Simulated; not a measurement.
# BaMg2Li2Si2, a composed functional: a self-consistent calculation at fixed positions

Program: an electronic-structure code (development build), plane waves with its own PAW datasets. The cell is strained, with displaced atoms. It was generated, and needn't be a real material.

## Input

Lengths are in Å, energies in eV and positions fractional. Keys for the starting density, mixing and convergence are left out.

```yaml
crystal:
  lattice:
    - [2.352964, 3.787631, 0.027411]
    - [-2.312914, 3.764508, 0.045915]
    - [-2.361365, 1.327429, 8.452789]
  atoms:
    - { symbol: Ba, position: [0.993744, 0.014075, 0.00303] }
    - { symbol: Mg, position: [0.858825, 0.286279, 0.604631] }
    - { symbol: Mg, position: [0.105442, 0.761401, 0.402143] }
    - { symbol: Li, position: [0.426474, 0.146286, 0.287805] }
    - { symbol: Li, position: [0.576466, 0.819557, 0.717609] }
    - { symbol: Si, position: [0.760436, 0.476075, 0.273851] }
    - { symbol: Si, position: [0.235012, 0.535625, 0.702021] }
kpoints:
  mp_grid: { grid: [5, 5, 2], shift: [0.0, 0.5, 0.0] }
magnetization:
  spin_polarized: false
scf:
  occupations: { method: fermi_dirac }
  lower_state_search: "off"
hamiltonian:
  pseudopotentials: { kind: paw }
  xc: { exchange: { b88: 0.8, slater: 0.2 }, correlation: pbe }
basis:
  ecutwfc: 420
```

## Result

- Free energy: -11428.0850 eV per cell, -1632.5836 eV per atom (its zero depends on the PAW datasets)
- Energy extrapolated to zero smearing: -11428.0678 eV per cell
- Valence electrons: 44
- k-points at the start of the run: 26
- Spin: not polarised

Electrons near each atom are the smooth valence density's integral over a sphere (radii in Å: Ba 1.40, Mg 1.40, Li 1.40, Si 1.40). The spheres may overlap, only waves up to 11 Å⁻¹ are summed, and the values aren't ionic charges.

| Atom | Electrons |
|---|---|
| Ba 1 | 7.38 |
| Mg 2 | 9.06 |
| Mg 3 | 9.09 |
| Li 4 | 2.87 |
| Li 5 | 2.89 |
| Si 6 | 3.25 |
| Si 7 | 3.32 |

Long-wave Fourier components of the smooth valence density, as its integral over the cell times exp(-iG·r), in electrons:

| h k l | d, Å | Re | Im |
|---|---|---|---|
| 0 0 1 | 8.430 | -9.42 | 0.05 |
| 0 0 2 | 4.215 | 2.12 | -0.92 |
| 1 0 0 | 3.941 | 12.9 | 1.49 |
| 0 1 1 | 3.914 | 11.4 | -2.68 |
| 1 0 -1 | 3.800 | 1.23 | 0.23 |
| 0 1 0 | 3.753 | 2.01 | 0.13 |
| 1 1 0 | 3.724 | 11.6 | -0.95 |
| 1 1 1 | 3.637 | 3.06 | -0.22 |
| 1 0 1 | 3.377 | -8.58 | -0.95 |
| 0 1 2 | 3.377 | -7.58 | 2.61 |
| 1 1 -1 | 3.214 | -9.06 | -0.31 |
| 1 0 -2 | 3.127 | 0.34 | -0.81 |
| 0 1 -1 | 3.088 | -0.28 | 0.98 |
| 1 1 2 | 3.054 | -1.46 | 0.55 |

This state isn't known to be the ground state.
